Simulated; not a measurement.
# CdBr2, PBE: a self-consistent calculation at fixed positions

Program: an electronic-structure code (development build), plane waves with its own PAW datasets. The cell is a known structure type with other elements put in, at an estimated volume. It was generated, and needn't be a real material.

## Input

Lengths are in Å, energies in eV and positions fractional. Keys for the starting density, mixing and convergence are left out.

```yaml
crystal:
  lattice:
    - [4.050667, 0.0, 0.0]
    - [-2.025334, 3.507983, 0.0]
    - [0.0, 0.0, 6.233262]
  atoms:
    - { symbol: Cd, position: [0.0, 0.0, 0.0] }
    - { symbol: Br, position: [0.33333, 0.66667, 0.25] }
    - { symbol: Br, position: [0.66667, 0.33333, 0.75] }
kpoints:
  mp_grid: { grid: [5, 5, 3], shift: [0.0, 0.0, 0.0] }
magnetization:
  spin_polarized: false
scf:
  occupations: { method: fermi_dirac }
  lower_state_search: "off"
hamiltonian:
  pseudopotentials: { kind: paw }
  xc: pbe
basis:
  ecutwfc: 420
```

## Result

- Free energy: -13823.4321 eV per cell, -4607.8107 eV per atom (its zero depends on the PAW datasets)
- Energy extrapolated to zero smearing: -13823.4321 eV per cell
- Valence electrons: 34
- k-points at the start of the run: 12
- Spin: not polarised

Electrons near each atom are the smooth valence density's integral over a sphere (radii in Å: Cd 1.40, Br 1.40). The spheres may overlap, only waves up to 11 Å⁻¹ are summed, and the values aren't ionic charges.

| Atom | Electrons |
|---|---|
| Cd 1 | 18.55 |
| Br 2 | 6.06 |
| Br 3 | 6.06 |

Long-wave Fourier components of the smooth valence density, as the integral over the cell of the density times exp(-iG·r), in electrons:

| h k l | d, Å | Re | Im |
|---|---|---|---|
| 0 0 1 | 6.233 | 17.9 | 0.00 |
| 1 0 0 | 3.508 | 11.0 | 0.00 |
| 1 -1 0 | 3.508 | 11.0 | 0.00 |
| 0 1 0 | 3.508 | 11.0 | 0.00 |
| 0 0 2 | 3.117 | 7.69 | 0.00 |
| 1 0 1 | 3.057 | 8.44 | 0.00 |
| 1 0 -1 | 3.057 | 18.7 | 0.00 |
| 1 -1 1 | 3.057 | 18.7 | 0.00 |
| 1 -1 -1 | 3.057 | 8.44 | 0.00 |
| 0 1 1 | 3.057 | 18.7 | 0.00 |
| 0 1 -1 | 3.057 | 8.44 | 0.00 |
| 1 0 2 | 2.330 | 12.4 | 0.00 |
| 1 0 -2 | 2.330 | 12.5 | 0.00 |
| 1 -1 2 | 2.330 | 12.5 | 0.00 |

This state isn't known to be the ground state.
